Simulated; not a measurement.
# Fe12Ge12Mg2, r2SCAN: a self-consistent calculation at fixed positions

Program: an electronic-structure code (development build), plane waves with its own PAW datasets. The cell is disordered. It was generated, and needn't be a real material.

## Input

Lengths are in Å, energies in eV and positions fractional. Keys for the starting density, mixing and convergence are left out.

```yaml
crystal:
  lattice:
    - [6.845561, -0.974264, -0.06849]
    - [-0.011358, 7.468429, -0.61939]
    - [-0.140325, 0.270713, 7.177506]
  atoms:
    - { symbol: Fe, position: [0.709795, 0.404522, 0.570918] }
    - { symbol: Fe, position: [0.394683, 0.525512, 0.368526] }
    - { symbol: Fe, position: [0.291697, 0.147228, 0.425618] }
    - { symbol: Fe, position: [0.793613, 0.948991, 0.886818] }
    - { symbol: Fe, position: [0.907669, 0.154786, 0.637605] }
    - { symbol: Fe, position: [0.47895, 0.974085, 0.071465] }
    - { symbol: Fe, position: [0.246194, 0.305361, 0.727851] }
    - { symbol: Fe, position: [0.200236, 0.789445, 0.886236] }
    - { symbol: Fe, position: [0.71389, 0.804962, 0.539589] }
    - { symbol: Fe, position: [0.072026, 0.640665, 0.400385] }
    - { symbol: Fe, position: [0.577586, 0.32501, 0.882645] }
    - { symbol: Fe, position: [0.281018, 0.482801, 0.03363] }
    - { symbol: Ge, position: [0.102748, 0.914034, 0.596105] }
    - { symbol: Ge, position: [0.371363, 0.845208, 0.360738] }
    - { symbol: Ge, position: [0.710056, 0.788183, 0.199309] }
    - { symbol: Ge, position: [0.799238, 0.126835, 0.176436] }
    - { symbol: Mg, position: [0.439451, 0.019156, 0.72324] }
    - { symbol: Mg, position: [0.115526, 0.023085, 0.122198] }
    - { symbol: Ge, position: [0.620442, 0.087348, 0.439138] }
    - { symbol: Ge, position: [0.011281, 0.516189, 0.748655] }
    - { symbol: Ge, position: [0.758642, 0.626444, 0.911391] }
    - { symbol: Ge, position: [0.027168, 0.316298, 0.372315] }
    - { symbol: Ge, position: [0.836462, 0.452299, 0.159808] }
    - { symbol: Ge, position: [0.990672, 0.269494, 0.95212] }
    - { symbol: Ge, position: [0.529628, 0.281888, 0.211524] }
    - { symbol: Ge, position: [0.420093, 0.662897, 0.680942] }
kpoints:
  mp_grid: { grid: [3, 3, 3], shift: [0.5, 0.5, 0.5] }
magnetization:
  spin_polarized: false
scf:
  occupations: { method: gaussian, width: 0.1747 }
  lower_state_search: "off"
hamiltonian:
  pseudopotentials: { kind: paw }
  xc: r2scan
basis:
  ecutwfc: 500
```

## Result

- Free energy: -109291.1577 eV per cell, -4203.5061 eV per atom (its zero depends on the PAW datasets)
- Energy extrapolated to zero smearing: -109290.8472 eV per cell
- Valence electrons: 380
- k-points at the start of the run: 14
- Spin: not polarised

Electrons near each atom are the smooth valence density's integral over a sphere (radii in Å: Fe 1.40, Ge 1.40, Mg 1.40). The spheres may overlap, only waves up to 11 Å⁻¹ are summed, and the values aren't ionic charges.

| Atom | Electrons |
|---|---|
| Fe 1 | 15.58 |
| Fe 2 | 15.76 |
| Fe 3 | 16.13 |
| Fe 4 | 15.84 |
| Fe 5 | 16.04 |
| Fe 6 | 15.98 |
| Fe 7 | 15.82 |
| Fe 8 | 15.82 |
| Fe 9 | 15.71 |
| Fe 10 | 15.78 |
| Fe 11 | 15.72 |
| Fe 12 | 15.51 |
| Ge 13 | 13.29 |
| Ge 14 | 13.44 |
| Ge 15 | 13.19 |
| Ge 16 | 13.92 |
| Mg 17 | 9.52 |
| Mg 18 | 9.33 |
| Ge 19 | 13.75 |
| Ge 20 | 13.39 |
| Ge 21 | 13.35 |
| Ge 22 | 13.42 |
| Ge 23 | 13.58 |
| Ge 24 | 13.68 |
| Ge 25 | 13.59 |
| Ge 26 | 13.07 |

Long-wave Fourier components of the smooth valence density, as the integral over the cell of the density times exp(-iG·r), in electrons:

| h k l | d, Å | Re | Im |
|---|---|---|---|
| 0 1 0 | 7.410 | 1.23 | -20.3 |
| 0 0 1 | 7.171 | -10.9 | 3.99 |
| 1 0 0 | 6.840 | -5.87 | 7.25 |
| 1 -1 0 | 5.427 | -20.3 | 18.1 |
| 0 1 -1 | 5.288 | 1.36 | 1.50 |
| 1 0 -1 | 5.055 | -2.92 | -5.37 |
| 0 1 1 | 5.028 | -11.0 | -8.79 |
| 1 0 1 | 4.850 | 5.74 | 32.9 |
| 1 1 0 | 4.702 | -3.98 | 0.43 |
| 1 -1 1 | 4.336 | 1.03 | 14.1 |
| 1 -1 -1 | 4.319 | -2.86 | -11.1 |
| 1 1 -1 | 4.046 | -2.34 | -0.43 |
| 1 1 1 | 3.828 | 3.18 | 17.8 |
| 0 2 0 | 3.705 | 0.46 | 16.7 |

This state isn't known to be the ground state. Spin polarisation was switched off, and a magnetic state may lie much lower.
